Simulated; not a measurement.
# Hf4Ge2Zr, LDA: a self-consistent calculation at fixed positions

Program: an electronic-structure code (development build), plane waves with its own PAW datasets. The cell is a known structure type with other elements put in, then strained and with its atoms displaced. It was generated, and needn't be a real material.

## Input

Lengths are in Å, energies in eV and positions fractional. Keys for the starting density, mixing and convergence are left out.

```yaml
crystal:
  lattice:
    - [5.201407, -0.132762, 0.017102]
    - [-2.715679, 4.594651, 0.047224]
    - [-2.617074, 1.65848, 6.800996]
  atoms:
    - { symbol: Hf, position: [0.794454, 0.212252, 0.364842] }
    - { symbol: Hf, position: [0.207692, 0.780147, 0.647174] }
    - { symbol: Hf, position: [0.916505, 0.054942, 0.778465] }
    - { symbol: Hf, position: [0.073209, 0.9271, 0.223252] }
    - { symbol: Ge, position: [0.62754, 0.359511, 0.89994] }
    - { symbol: Ge, position: [0.363043, 0.632167, 0.098306] }
    - { symbol: Zr, position: [0.501986, 0.504413, 0.509097] }
kpoints:
  mp_grid: { grid: [4, 4, 3], shift: [0.0, 0.0, 0.5] }
magnetization:
  spin_polarized: false
scf:
  occupations: { method: fermi_dirac }
  lower_state_search: "off"
hamiltonian:
  pseudopotentials: { kind: paw }
  xc: lda
basis:
  ecutwfc: 420
```

## Result

- Free energy: -74415.7988 eV per cell, -10630.8284 eV per atom (its zero depends on the PAW datasets)
- Energy extrapolated to zero smearing: -74415.6784 eV per cell
- Valence electrons: 144
- k-points at the start of the run: 26
- Spin: not polarised

Electrons near each atom are the smooth valence density's integral over a sphere (radii in Å: Hf 1.40, Ge 1.40, Zr 1.40). The spheres may overlap, only waves up to 11 Å⁻¹ are summed, and the values aren't ionic charges.

| Atom | Electrons |
|---|---|
| Hf 1 | 23.98 |
| Hf 2 | 23.98 |
| Hf 3 | 24.00 |
| Hf 4 | 23.96 |
| Ge 5 | 12.82 |
| Ge 6 | 12.79 |
| Zr 7 | 10.08 |

Long-wave Fourier components of the smooth valence density, as its integral over the cell times exp(-iG·r), in electrons:

| h k l | d, Å | Re | Im |
|---|---|---|---|
| 0 0 1 | 6.789 | -11.3 | 1.80 |
| 1 -1 -1 | 4.501 | 21.5 | -1.24 |
| 0 1 0 | 4.392 | 24.3 | 2.25 |
| 1 0 0 | 4.326 | 24.5 | 0.77 |
| 1 -1 0 | 4.189 | -5.20 | 0.62 |
| 0 1 1 | 4.172 | -8.42 | 0.92 |
| 1 0 -1 | 4.020 | -6.95 | 0.07 |
| 1 -1 -2 | 3.427 | -2.02 | 2.28 |
| 0 0 2 | 3.395 | -29.1 | 0.21 |
| 1 0 1 | 3.364 | -3.84 | -2.45 |
| 0 1 -1 | 3.341 | 1.24 | 0.68 |
| 0 1 2 | 3.065 | 10.4 | -1.60 |
| 1 -1 1 | 3.043 | 12.6 | -1.18 |
| 1 0 -2 | 2.965 | 11.1 | 0.68 |

This state isn't known to be the ground state.
